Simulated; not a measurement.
# Se4CdHg2, PBEsol with spin-orbit coupling: a self-consistent calculation at fixed positions

Program: an electronic-structure code (development build), plane waves with its own PAW datasets. The cell is a known structure type with other elements put in, then strained and with its atoms displaced. It was generated, and needn't be a real material.

## Input

Lengths are in Å, energies in eV and positions fractional. Keys for the starting density, mixing and convergence are left out.

```yaml
crystal:
  lattice:
    - [-0.00891, 5.815357, -0.002191]
    - [5.786332, -0.00891, -0.005133]
    - [2.893965, 2.905466, -5.970174]
  atoms:
    - { symbol: Se, position: [0.369832, 0.401073, 0.721672] }
    - { symbol: Se, position: [0.594793, 0.090695, 0.272398] }
    - { symbol: Se, position: [0.910647, 0.839189, 0.739516] }
    - { symbol: Se, position: [0.136253, 0.647739, 0.272615] }
    - { symbol: Cd, position: [0.020426, 0.008296, 0.999647] }
    - { symbol: Hg, position: [0.742917, 0.245198, 0.493769] }
    - { symbol: Hg, position: [0.485075, 0.470566, 0.024059] }
kpoints:
  mp_grid: { grid: [4, 4, 3], shift: [0.0, 0.0, 0.5] }
magnetization:
  noncollinear: true
  spin_orbit: true
scf:
  occupations: { method: gaussian, width: 0.0865 }
hamiltonian:
  pseudopotentials: { kind: paw_fr }
  xc: pbesol
basis:
  ecutwfc: 420
```

## Result

- Free energy: -57300.0838 eV per cell, -8185.7263 eV per atom (its zero depends on the PAW datasets)
- Energy extrapolated to zero smearing: -57300.0706 eV per cell
- Valence electrons: 124
- k-points at the start of the run: 26
- Spin: spinor wavefunctions, with every site's spin moment under 0.01 μB

Electrons near each atom are the smooth valence density's integral over a sphere (radii in Å: Se 1.40, Cd 1.40, Hg 1.40). The spheres may overlap, only waves up to 11 Å⁻¹ are summed, and the values aren't ionic charges.

| Atom | Electrons |
|---|---|
| Se 1 | 14.92 |
| Se 2 | 14.98 |
| Se 3 | 14.80 |
| Se 4 | 14.90 |
| Cd 5 | 18.82 |
| Hg 6 | 18.63 |
| Hg 7 | 18.63 |

Long-wave Fourier components of the smooth valence density, as its integral over the cell times exp(-iG·r), in electrons:

| h k l | d, Å | Re | Im |
|---|---|---|---|
| 0 0 1 | 5.966 | 10.1 | -3.23 |
| 1 0 1 | 5.229 | 2.82 | -11.5 |
| 1 0 0 | 5.226 | -0.56 | 7.57 |
| 0 1 1 | 5.210 | 0.07 | 8.40 |
| 0 1 0 | 5.203 | 0.60 | -13.4 |
| 1 -1 0 | 4.108 | 14.2 | -6.46 |
| 1 1 1 | 4.096 | 14.3 | -5.15 |
| 1 -1 -1 | 3.385 | 39.9 | -45.4 |
| 1 -1 1 | 3.382 | 44.1 | 41.1 |
| 1 1 2 | 3.379 | 41.3 | -45.4 |
| 1 1 0 | 3.374 | 40.2 | 47.4 |
| 1 0 2 | 3.284 | -2.41 | 19.0 |
| 1 0 -1 | 3.282 | 2.27 | -20.9 |
| 0 1 2 | 3.281 | 0.52 | -15.3 |

This state isn't known to be the ground state.
